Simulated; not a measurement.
# AuLu, BLYP: a self-consistent calculation at fixed positions

Program: an electronic-structure code (development build), plane waves with its own PAW datasets. The cell is a known structure type with other elements put in, then strained and with its atoms displaced. It was generated, and needn't be a real material.

## Input

Lengths are in Å, energies in eV and positions fractional. Keys for the starting density, mixing and convergence are left out.

```yaml
crystal:
  lattice:
    - [3.543675, 0.00597, 0.023219]
    - [0.00597, 3.526515, -0.002389]
    - [0.023219, -0.002389, 3.555953]
  atoms:
    - { symbol: Au, position: [0.940298, 0.973082, 0.007293] }
    - { symbol: Lu, position: [0.509474, 0.487935, 0.547303] }
kpoints:
  mp_grid: { grid: [5, 5, 5], shift: [0.5, 0.5, 0.0] }
magnetization:
  spin_polarized: false
scf:
  occupations: { method: gaussian, width: 0.0218 }
  lower_state_search: "off"
hamiltonian:
  pseudopotentials: { kind: paw }
  xc: blyp
basis:
  ecutwfc: 420
```

## Result

- Free energy: -27933.6562 eV per cell, -13966.8281 eV per atom (its zero depends on the PAW datasets)
- Energy extrapolated to zero smearing: -27933.6562 eV per cell
- Valence electrons: 44
- k-points at the start of the run: 63
- Spin: not polarised

Electrons near each atom are the smooth valence density's integral over a sphere (radii in Å: Au 1.40, Lu 1.40). The spheres may overlap, only waves up to 11 Å⁻¹ are summed, and the values aren't ionic charges.

| Atom | Electrons |
|---|---|
| Au 1 | 17.96 |
| Lu 2 | 22.89 |

Long-wave Fourier components of the smooth valence density, as its integral over the cell times exp(-iG·r), in electrons:

| h k l | d, Å | Re | Im |
|---|---|---|---|
| 0 0 1 | 3.556 | -4.52 | 4.90 |
| 1 0 0 | 3.543 | -6.26 | 6.06 |
| 0 1 0 | 3.526 | -5.50 | 0.84 |
| 1 0 1 | 2.526 | 23.6 | -2.18 |
| 0 1 -1 | 2.506 | 23.7 | 7.62 |
| 1 1 0 | 2.504 | 23.5 | 5.27 |
| 0 1 1 | 2.502 | 24.5 | -2.15 |
| 1 -1 0 | 2.495 | 24.5 | -0.07 |
| 1 0 -1 | 2.494 | 23.6 | 7.52 |
| 1 1 1 | 2.055 | -6.09 | 7.06 |
| 1 -1 1 | 2.052 | -4.60 | 6.58 |
| 1 1 -1 | 2.039 | -6.28 | 0.02 |
| 1 -1 -1 | 2.033 | -5.75 | -0.29 |
| 0 0 2 | 1.778 | 14.7 | -6.62 |

This state isn't known to be the ground state.
